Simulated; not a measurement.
# PdCoO2, PBE +U with spin-orbit coupling: a self-consistent calculation at fixed positions

Program: an electronic-structure code (development build), plane waves with its own PAW datasets. The cell is strained, with displaced atoms. It was generated, and needn't be a real material.

## Input

Lengths are in Å, energies in eV and positions fractional. Keys for the starting density, mixing and convergence are left out.

```yaml
crystal:
  lattice:
    - [1.430032, 2.470679, -0.004553]
    - [-1.442285, 2.477753, -0.001335]
    - [-0.002657, -1.6566, 6.034105]
  atoms:
    - { symbol: Pd, position: [0.942082, 0.073646, 0.005471], spin: 1, spin_axis: [-0.00042, -0.26474, 0.96432] }
    - { symbol: Co, position: [0.506282, 0.548134, 0.528116], spin: -3, spin_axis: [-0.00042, -0.26474, 0.96432] }
    - { symbol: O, position: [0.159119, 0.08722, 0.330337] }
    - { symbol: O, position: [0.956902, 0.86856, 0.640165] }
kpoints:
  mp_grid: { grid: [7, 7, 3], shift: [0.0, 0.0, 0.0] }
magnetization:
  noncollinear: true
  spin_orbit: true
scf:
  occupations: { method: fermi_dirac }
hamiltonian:
  pseudopotentials: { kind: paw_fr }
  xc: pbe
  hubbard:
    projectors: all-electron-ortho-atomic
    sites:
      - { species: Co, l: d, u_eff: 6.07 }
      - { species: Pd, l: d, u_eff: 1.59 }
basis:
  ecutwfc: 420
```

## Result

- Free energy: -13228.8948 eV per cell, -3307.2237 eV per atom (its zero depends on the PAW datasets)
- Energy extrapolated to zero smearing: -13228.8663 eV per cell
- Valence electrons: 47
- k-points at the start of the run: 147
- Spin: spinor wavefunctions
- Total spin moment of the cell: about (0.0, 0.6, -1.9) μB

Electrons near each atom are the smooth valence density's integral over a sphere (radii in Å: Pd 1.40, Co 1.39, O 0.95). The spheres may overlap, only waves up to 11 Å⁻¹ are summed, and the values aren't ionic charges. The spin moments are the program's own, under a smooth weight round each atom that overlaps its neighbours', so an atom can show some of a neighbour's spin and they needn't add up to the total.

| Atom | Electrons | Spin moment (x, y, z), μB |
|---|---|---|
| Pd 1 | 17.27 | -0.01, 0.00, -0.03 |
| Co 2 | 18.32 | 0.03, 0.60, -1.98 |
| O 3 | 5.66 | 0.00, 0.00, 0.00 |
| O 4 | 5.94 | 0.01, 0.14, -0.48 |

Eigenvalues of the Hubbard occupation matrices (spin and orbital together):

- Pd 1 4d: 0.63 0.72 0.96 0.96 0.96 0.97 0.97 0.98 0.99 0.99
- Co 2 3d: 0.09 0.19 0.26 0.80 0.91 0.98 0.98 0.99 0.99 0.99

Long-wave Fourier components of the smooth valence density, as its integral over the cell times exp(-iG·r), in electrons:

| h k l | d, Å | Re | Im |
|---|---|---|---|
| 0 0 1 | 6.032 | -5.52 | 1.56 |
| 0 0 2 | 3.016 | 20.2 | -5.71 |
| 0 1 0 | 2.466 | 3.83 | -0.12 |
| 1 0 0 | 2.455 | 3.59 | 1.70 |
| 1 1 -1 | 2.452 | 3.39 | -0.41 |
| 0 1 -1 | 2.400 | 20.0 | -5.26 |
| 1 0 -1 | 2.393 | 19.6 | 4.90 |
| 1 1 0 | 2.385 | 21.2 | -4.91 |
| 0 1 1 | 2.182 | 10.1 | -10.2 |
| 1 1 -2 | 2.173 | 12.5 | 2.53 |
| 1 0 1 | 2.171 | 11.8 | 2.22 |
| 0 1 -2 | 2.050 | -8.06 | -3.20 |
| 1 0 -2 | 2.048 | -6.80 | 3.00 |
| 1 1 1 | 2.040 | -6.57 | 4.54 |

This state isn't known to be the ground state.
